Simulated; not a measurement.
# Ca2Sb2Cu2, PBE: a self-consistent calculation at fixed positions

Program: an electronic-structure code (development build), plane waves with its own PAW datasets. The cell is strained, with displaced atoms. It was generated, and needn't be a real material.

## Input

Lengths are in Å, energies in eV and positions fractional. Keys for the starting density, mixing and convergence are left out.

```yaml
crystal:
  lattice:
    - [4.370663, -0.102882, -0.004328]
    - [-2.274431, 3.799886, 0.014931]
    - [-0.007921, 0.02698, 7.916735]
  atoms:
    - { symbol: Ca, position: [0.003696, 0.985582, 0.013363] }
    - { symbol: Ca, position: [0.990439, 0.996672, 0.493992] }
    - { symbol: Sb, position: [0.33472, 0.668246, 0.760924] }
    - { symbol: Sb, position: [0.666613, 0.331692, 0.250102] }
    - { symbol: Cu, position: [0.323533, 0.6704, 0.252052] }
    - { symbol: Cu, position: [0.676329, 0.303532, 0.752763] }
kpoints:
  mp_grid: { grid: [5, 5, 3], shift: [0.0, 0.0, 0.0] }
magnetization:
  spin_polarized: false
scf:
  occupations: { method: fermi_dirac }
  lower_state_search: "off"
hamiltonian:
  pseudopotentials: { kind: paw }
  xc: pbe
basis:
  ecutwfc: 420
```

## Result

- Free energy: -29856.5665 eV per cell, -4976.0944 eV per atom (its zero depends on the PAW datasets)
- Energy extrapolated to zero smearing: -29856.5482 eV per cell
- Valence electrons: 88
- k-points at the start of the run: 38
- Spin: not polarised

Electrons near each atom are the smooth valence density's integral over a sphere (radii in Å: Ca 1.40, Sb 1.40, Cu 1.40). The spheres may overlap, only waves up to 11 Å⁻¹ are summed, and the values aren't ionic charges.

| Atom | Electrons |
|---|---|
| Ca 1 | 8.53 |
| Ca 2 | 8.50 |
| Sb 3 | 13.37 |
| Sb 4 | 13.43 |
| Cu 5 | 18.72 |
| Cu 6 | 18.71 |

Long-wave Fourier components of the smooth valence density, as the integral over the cell of the density times exp(-iG·r), in electrons:

| h k l | d, Å | Re | Im |
|---|---|---|---|
| 0 0 1 | 7.917 | 1.00 | -1.10 |
| 0 0 2 | 3.958 | -40.3 | 1.85 |
| 1 -1 0 | 3.853 | -17.8 | 1.20 |
| 0 1 0 | 3.745 | -10.0 | -0.33 |
| 1 0 0 | 3.697 | -11.6 | 0.29 |
| 1 -1 -1 | 3.471 | -6.93 | 1.90 |
| 1 -1 1 | 3.457 | 6.04 | -3.33 |
| 0 1 1 | 3.394 | 10.5 | 2.16 |
| 0 1 -1 | 3.377 | -11.3 | -0.96 |
| 1 0 1 | 3.352 | -10.9 | -1.50 |
| 1 0 -1 | 3.348 | 10.2 | 0.13 |
| 1 -1 -2 | 2.768 | 37.5 | -0.20 |
| 1 -1 2 | 2.754 | 35.2 | -3.39 |
| 0 1 2 | 2.730 | 28.7 | 0.21 |

This state isn't known to be the ground state.
